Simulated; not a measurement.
# Ba2MnTeS6, PBE: a self-consistent calculation at fixed positions

Program: an electronic-structure code (development build), plane waves with its own PAW datasets. The cell is a known structure type with other elements put in, then strained and with its atoms displaced. It was generated, and needn't be a real material.

## Input

Lengths are in Å, energies in eV and positions fractional. Keys for the starting density, mixing and convergence are left out.

```yaml
crystal:
  lattice:
    - [-0.042991, 4.663962, 4.667669]
    - [4.625106, -0.049087, 4.673765]
    - [4.647741, 4.692693, -0.071723]
  atoms:
    - { symbol: Ba, position: [0.245315, 0.246187, 0.239642] }
    - { symbol: Ba, position: [0.763646, 0.744937, 0.764993] }
    - { symbol: Mn, position: [0.989179, 0.004695, 0.994427] }
    - { symbol: Te, position: [0.506122, 0.513422, 0.483351] }
    - { symbol: S, position: [0.731556, 0.274944, 0.273469] }
    - { symbol: S, position: [0.261132, 0.748479, 0.268717] }
    - { symbol: S, position: [0.267621, 0.734741, 0.743243] }
    - { symbol: S, position: [0.717666, 0.282636, 0.730325] }
    - { symbol: S, position: [0.276788, 0.267902, 0.71896] }
    - { symbol: S, position: [0.749019, 0.736629, 0.248705] }
kpoints:
  mp_grid: { grid: [4, 4, 4], shift: [0.5, 0.0, 0.0] }
magnetization:
  spin_polarized: false
scf:
  occupations: { method: fermi_dirac, width: 0.0241 }
  lower_state_search: "off"
hamiltonian:
  pseudopotentials: { kind: paw }
  xc: pbe
basis:
  ecutwfc: 420
```

## Result

- Free energy: -28190.9777 eV per cell, -2819.0978 eV per atom (its zero depends on the PAW datasets)
- Energy extrapolated to zero smearing: -28190.9682 eV per cell
- Valence electrons: 87
- k-points at the start of the run: 32
- Spin: not polarised

Electrons near each atom are the smooth valence density's integral over a sphere (radii in Å: Ba 1.40, Mn 1.40, Te 1.40, S 1.32). The spheres may overlap, only waves up to 11 Å⁻¹ are summed, and the values aren't ionic charges.

| Atom | Electrons |
|---|---|
| Ba 1 | 7.37 |
| Ba 2 | 7.37 |
| Mn 3 | 14.25 |
| Te 4 | 15.43 |
| S 5 | 5.74 |
| S 6 | 5.64 |
| S 7 | 5.58 |
| S 8 | 5.65 |
| S 9 | 5.56 |
| S 10 | 5.65 |

Long-wave Fourier components of the smooth valence density, as its integral over the cell times exp(-iG·r), in electrons:

| h k l | d, Å | Re | Im |
|---|---|---|---|
| 0 0 1 | 5.461 | -1.70 | -0.93 |
| 0 1 0 | 5.426 | -3.08 | 0.85 |
| 1 0 0 | 5.418 | -2.33 | 1.31 |
| 1 1 1 | 5.351 | -5.04 | 1.33 |
| 1 1 0 | 4.706 | 21.4 | -0.72 |
| 1 0 1 | 4.702 | 21.7 | 1.80 |
| 0 1 1 | 4.657 | 21.5 | 0.81 |
| 0 1 -1 | 3.354 | 23.0 | -0.77 |
| 1 0 -1 | 3.334 | 23.0 | -0.01 |
| 1 -1 0 | 3.317 | 23.0 | -0.56 |
| 1 1 2 | 3.302 | 22.7 | 3.49 |
| 2 1 1 | 3.299 | 22.7 | 0.42 |
| 1 2 1 | 3.287 | 22.7 | -0.46 |
| 1 1 -1 | 2.858 | 1.75 | 1.79 |

This state isn't known to be the ground state.
